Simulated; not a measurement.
# Ag2Fe2Se4, r2SCAN: a self-consistent calculation at fixed positions

Program: an electronic-structure code (development build), plane waves with its own PAW datasets. The cell is a known structure type with other elements put in, at an estimated volume. It was generated, and needn't be a real material. It carries a charge of -1 e.

## Input

Lengths are in Å, energies in eV and positions fractional. Keys for the starting density, mixing and convergence are left out.

```yaml
crystal:
  lattice:
    - [0.0, 5.760798, 0.0]
    - [5.760798, 0.0, 0.0]
    - [2.880399, 2.880399, -5.67611]
  atoms:
    - { symbol: Ag, position: [0.0, 0.0, 0.0] }
    - { symbol: Ag, position: [0.75, 0.25, 0.5] }
    - { symbol: Fe, position: [0.5, 0.5, 0.0] }
    - { symbol: Fe, position: [0.25, 0.75, 0.5] }
    - { symbol: Se, position: [0.375, 0.3824, 0.75] }
    - { symbol: Se, position: [0.6176, 0.125, 0.25] }
    - { symbol: Se, position: [0.875, 0.8676, 0.75] }
    - { symbol: Se, position: [0.1324, 0.625, 0.25] }
kpoints:
  mp_grid: { grid: [4, 4, 3], shift: [0.5, 0.5, 0.5] }
magnetization:
  spin_polarized: false
scf:
  occupations: { method: fermi_dirac, width: 0.051 }
  lower_state_search: "off"
hamiltonian:
  pseudopotentials: { kind: paw }
  xc: r2scan
total_charge: -1
basis:
  ecutwfc: 500
```

## Result

- Free energy: -46081.1296 eV per cell, -5760.1412 eV per atom (its zero depends on the PAW datasets)
- Energy extrapolated to zero smearing: -46081.0827 eV per cell
- Valence electrons: 135
- k-points at the start of the run: 16
- Spin: not polarised

Electrons near each atom are the smooth valence density's integral over a sphere (radii in Å: Ag 1.40, Fe 1.40, Se 1.40). The spheres may overlap, only waves up to 11 Å⁻¹ are summed, and the values aren't ionic charges.

| Atom | Electrons |
|---|---|
| Ag 1 | 18.27 |
| Ag 2 | 18.27 |
| Fe 3 | 15.48 |
| Fe 4 | 15.48 |
| Se 5 | 15.21 |
| Se 6 | 15.21 |
| Se 7 | 15.21 |
| Se 8 | 15.21 |

Long-wave Fourier components of the smooth valence density, as the integral over the cell of the density times exp(-iG·r), in electrons:

| h k l | d, Å | Re | Im |
|---|---|---|---|
| 0 1 0 | 5.137 | 1.34 | -1.34 |
| 0 1 1 | 5.137 | 1.34 | 1.34 |
| 1 0 0 | 5.137 | 1.34 | 1.34 |
| 1 0 1 | 5.137 | 1.34 | -1.34 |
| 1 1 0 | 3.309 | 51.0 | 46.2 |
| 1 1 2 | 3.309 | 51.0 | -46.2 |
| 1 -1 1 | 3.309 | 51.0 | 46.2 |
| 1 -1 -1 | 3.309 | 51.0 | -46.2 |
| 0 1 2 | 3.163 | 2.13 | -2.13 |
| 0 1 -1 | 3.163 | 2.14 | 2.13 |
| 1 0 2 | 3.163 | 2.13 | 2.13 |
| 1 0 -1 | 3.163 | 2.13 | -2.14 |
| 0 2 1 | 2.880 | 4.61 | 0.00 |
| 2 0 1 | 2.880 | 4.61 | 0.00 |

This state isn't known to be the ground state. Spin polarisation was switched off, and a magnetic state may lie much lower.
